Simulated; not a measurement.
# YbIn4SiCo, PBE: a self-consistent calculation at fixed positions

Program: an electronic-structure code (development build), plane waves with its own PAW datasets. The cell is a crystal's, with a point defect. It was generated, and needn't be a real material.

## Input

Lengths are in Å, energies in eV and positions fractional. Keys for the starting density, mixing and convergence are left out.

```yaml
crystal:
  lattice:
    - [4.402834, -0.017874, -0.064745]
    - [-0.017874, 4.217404, 0.055168]
    - [-0.10556, 0.089946, 7.294918]
  atoms:
    - { symbol: Yb, position: [0.002045, 0.019891, 0.993747] }
    - { symbol: In, position: [0.499272, 0.47035, 0.00102] }
    - { symbol: In, position: [0.515706, 0.996015, 0.264498] }
    - { symbol: In, position: [0.026235, 0.426472, 0.309757] }
    - { symbol: Si, position: [0.45175, 0.036632, 0.7088] }
    - { symbol: In, position: [0.996929, 0.542488, 0.677946] }
    - { symbol: Co, position: [0.008746, 0.990152, 0.485922] }
kpoints:
  mp_grid: { grid: [4, 4, 3], shift: [0.0, 0.5, 0.0] }
magnetization:
  spin_polarized: false
scf:
  occupations: { method: fermi_dirac }
  lower_state_search: "off"
hamiltonian:
  pseudopotentials: { kind: paw }
  xc: pbe
basis:
  ecutwfc: 420
```

## Result

- Free energy: -41946.9428 eV per cell, -5992.4204 eV per atom (its zero depends on the PAW datasets)
- Energy extrapolated to zero smearing: -41946.8718 eV per cell
- Valence electrons: 97
- k-points at the start of the run: 24
- Spin: not polarised

Electrons near each atom are the smooth valence density's integral over a sphere (radii in Å: Yb 1.40, In 1.40, Si 1.40, Co 1.39). The spheres may overlap, only waves up to 11 Å⁻¹ are summed, and the values aren't ionic charges.

| Atom | Electrons |
|---|---|
| Yb 1 | 22.30 |
| In 2 | 11.69 |
| In 3 | 11.69 |
| In 4 | 11.85 |
| Si 5 | 3.11 |
| In 6 | 11.69 |
| Co 7 | 17.07 |

Long-wave Fourier components of the smooth valence density, as its integral over the cell times exp(-iG·r), in electrons:

| h k l | d, Å | Re | Im |
|---|---|---|---|
| 0 0 1 | 7.291 | 6.54 | -9.47 |
| 1 0 0 | 4.401 | 32.2 | -2.23 |
| 0 1 0 | 4.216 | 18.1 | -5.28 |
| 1 0 -1 | 3.817 | -10.3 | -5.65 |
| 1 0 1 | 3.720 | -10.5 | 7.60 |
| 0 1 1 | 3.691 | -4.00 | -12.3 |
| 0 0 2 | 3.645 | 18.7 | 3.60 |
| 0 1 -1 | 3.611 | 5.98 | 3.67 |
| 1 -1 0 | 3.057 | 14.5 | 1.70 |
| 1 1 0 | 3.033 | 13.1 | -0.68 |
| 1 -1 -1 | 2.858 | 9.78 | -3.80 |
| 1 0 -2 | 2.848 | 18.0 | -2.43 |
| 1 1 -1 | 2.802 | 19.5 | -6.76 |
| 1 1 1 | 2.799 | 13.8 | 4.91 |

This state isn't known to be the ground state.
